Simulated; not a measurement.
# O3HfV, PBEsol with spin-orbit coupling: a self-consistent calculation at fixed positions

Program: an electronic-structure code (development build), plane waves with its own PAW datasets. The cell is a known structure type with other elements put in, at an estimated volume. It was generated, and needn't be a real material.

## Input

Lengths are in Å, energies in eV and positions fractional. Keys for the starting density, mixing and convergence are left out.

```yaml
crystal:
  lattice:
    - [3.675917, 0.0, 0.0]
    - [0.0, 3.675917, 0.0]
    - [0.0, 0.0, 3.675917]
  atoms:
    - { symbol: O, position: [0.5, 0.5, 0.0] }
    - { symbol: O, position: [0.0, 0.5, 0.5] }
    - { symbol: O, position: [0.5, 0.0, 0.5] }
    - { symbol: Hf, position: [0.0, 0.0, 0.0] }
    - { symbol: V, position: [0.5, 0.5, 0.5] }
kpoints:
  mp_grid: { grid: [5, 5, 5], shift: [0.5, 0.5, 0.5] }
magnetization:
  noncollinear: true
  spin_orbit: true
scf:
  occupations: { method: fermi_dirac, width: 0.0113 }
hamiltonian:
  pseudopotentials: { kind: paw_fr }
  xc: pbesol
basis:
  ecutwfc: 420
```

## Result

- Free energy: -20186.2462 eV per cell, -4037.2492 eV per atom (its zero depends on the PAW datasets)
- Energy extrapolated to zero smearing: -20186.2441 eV per cell
- Valence electrons: 57
- k-points at the start of the run: 10
- Spin: spinor wavefunctions, with every site's spin moment under 0.01 μB

Electrons near each atom are the smooth valence density's integral over a sphere (radii in Å: O 0.95, Hf 1.40, V 1.40). The spheres may overlap, only waves up to 11 Å⁻¹ are summed, and the values aren't ionic charges.

| Atom | Electrons |
|---|---|
| O 1 | 5.79 |
| O 2 | 5.79 |
| O 3 | 5.79 |
| Hf 4 | 23.70 |
| V 5 | 14.76 |

Long-wave Fourier components of the smooth valence density, as its integral over the cell times exp(-iG·r), in electrons:

| h k l | d, Å | Re | Im |
|---|---|---|---|
| 0 0 1 | 3.676 | 5.01 | 0.00 |
| 0 1 0 | 3.676 | 5.01 | 0.00 |
| 1 0 0 | 3.676 | 5.01 | 0.00 |
| 0 1 1 | 2.599 | 19.1 | 0.00 |
| 0 1 -1 | 2.599 | 19.1 | 0.00 |
| 1 0 1 | 2.599 | 19.1 | 0.00 |
| 1 0 -1 | 2.599 | 19.1 | 0.00 |
| 1 1 0 | 2.599 | 19.1 | 0.00 |
| 1 -1 0 | 2.599 | 19.1 | 0.00 |
| 1 1 1 | 2.122 | 16.6 | 0.00 |
| 1 1 -1 | 2.122 | 16.6 | 0.00 |
| 1 -1 1 | 2.122 | 16.6 | 0.00 |
| 1 -1 -1 | 2.122 | 16.6 | 0.00 |
| 0 0 2 | 1.838 | 24.1 | 0.00 |

A later search on this cell and these settings reached a lower state, so the state above isn't the ground state.
